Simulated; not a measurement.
# F6CaRb2Sb, PBEsol: a self-consistent calculation at fixed positions

Program: an electronic-structure code (development build), plane waves with its own PAW datasets. The cell is a crystal's, with a point defect. It was generated, and needn't be a real material.

## Input

Lengths are in Å, energies in eV and positions fractional. Keys for the starting density, mixing and convergence are left out.

```yaml
crystal:
  lattice:
    - [-0.039263, 4.628046, 4.808943]
    - [4.647425, 0.046736, 4.722944]
    - [4.627242, 4.521865, 0.066919]
  atoms:
    - { symbol: F, position: [0.773268, 0.234868, 0.244521] }
    - { symbol: F, position: [0.229438, 0.771354, 0.232037] }
    - { symbol: F, position: [0.235676, 0.769393, 0.77643] }
    - { symbol: F, position: [0.763985, 0.246826, 0.751201] }
    - { symbol: F, position: [0.238605, 0.23974, 0.742784] }
    - { symbol: F, position: [0.743199, 0.761443, 0.255025] }
    - { symbol: Ca, position: [0.50002, 0.497526, 0.50659] }
    - { symbol: Rb, position: [0.246359, 0.26274, 0.259491] }
    - { symbol: Rb, position: [0.7626, 0.754758, 0.73607] }
    - { symbol: Sb, position: [0.995315, 0.012092, 0.996171] }
kpoints:
  mp_grid: { grid: [4, 4, 4], shift: [0.0, 0.0, 0.5] }
magnetization:
  spin_polarized: false
scf:
  occupations: { method: fermi_dirac }
  lower_state_search: "off"
hamiltonian:
  pseudopotentials: { kind: paw }
  xc: pbesol
total_charge: -1
basis:
  ecutwfc: 420
```

## Result

- Free energy: -19439.1201 eV per cell, -1943.9120 eV per atom (its zero depends on the PAW datasets)
- Energy extrapolated to zero smearing: -19439.0647 eV per cell
- Valence electrons: 86
- k-points at the start of the run: 32
- Spin: not polarised

Electrons near each atom are the smooth valence density's integral over a sphere (radii in Å: F 0.96, Ca 1.40, Rb 1.40, Sb 1.40). The spheres may overlap, only waves up to 11 Å⁻¹ are summed, and the values aren't ionic charges.

| Atom | Electrons |
|---|---|
| F 1 | 6.69 |
| F 2 | 6.69 |
| F 3 | 6.69 |
| F 4 | 6.70 |
| F 5 | 6.67 |
| F 6 | 6.66 |
| Ca 7 | 8.43 |
| Rb 8 | 7.47 |
| Rb 9 | 7.47 |
| Sb 10 | 13.15 |

Long-wave Fourier components of the smooth valence density, as its integral over the cell times exp(-iG·r), in electrons:

| h k l | d, Å | Re | Im |
|---|---|---|---|
| 1 0 0 | 5.453 | 8.23 | 0.38 |
| 1 1 1 | 5.391 | 8.95 | -0.10 |
| 0 1 0 | 5.321 | 7.28 | -1.09 |
| 0 0 1 | 5.288 | 4.96 | 0.52 |
| 1 1 0 | 4.731 | 19.3 | -1.05 |
| 0 1 1 | 4.657 | 19.7 | 0.67 |
| 1 0 1 | 4.550 | 19.4 | -0.81 |
| 2 1 1 | 3.334 | 13.6 | -4.31 |
| 1 0 -1 | 3.325 | 13.5 | -1.44 |
| 1 2 1 | 3.312 | 13.6 | -1.88 |
| 1 -1 0 | 3.275 | 13.6 | 1.16 |
| 1 1 2 | 3.233 | 13.2 | 1.03 |
| 0 1 -1 | 3.227 | 12.9 | 0.76 |
| 2 1 0 | 2.871 | 4.32 | -0.36 |

This state isn't known to be the ground state.
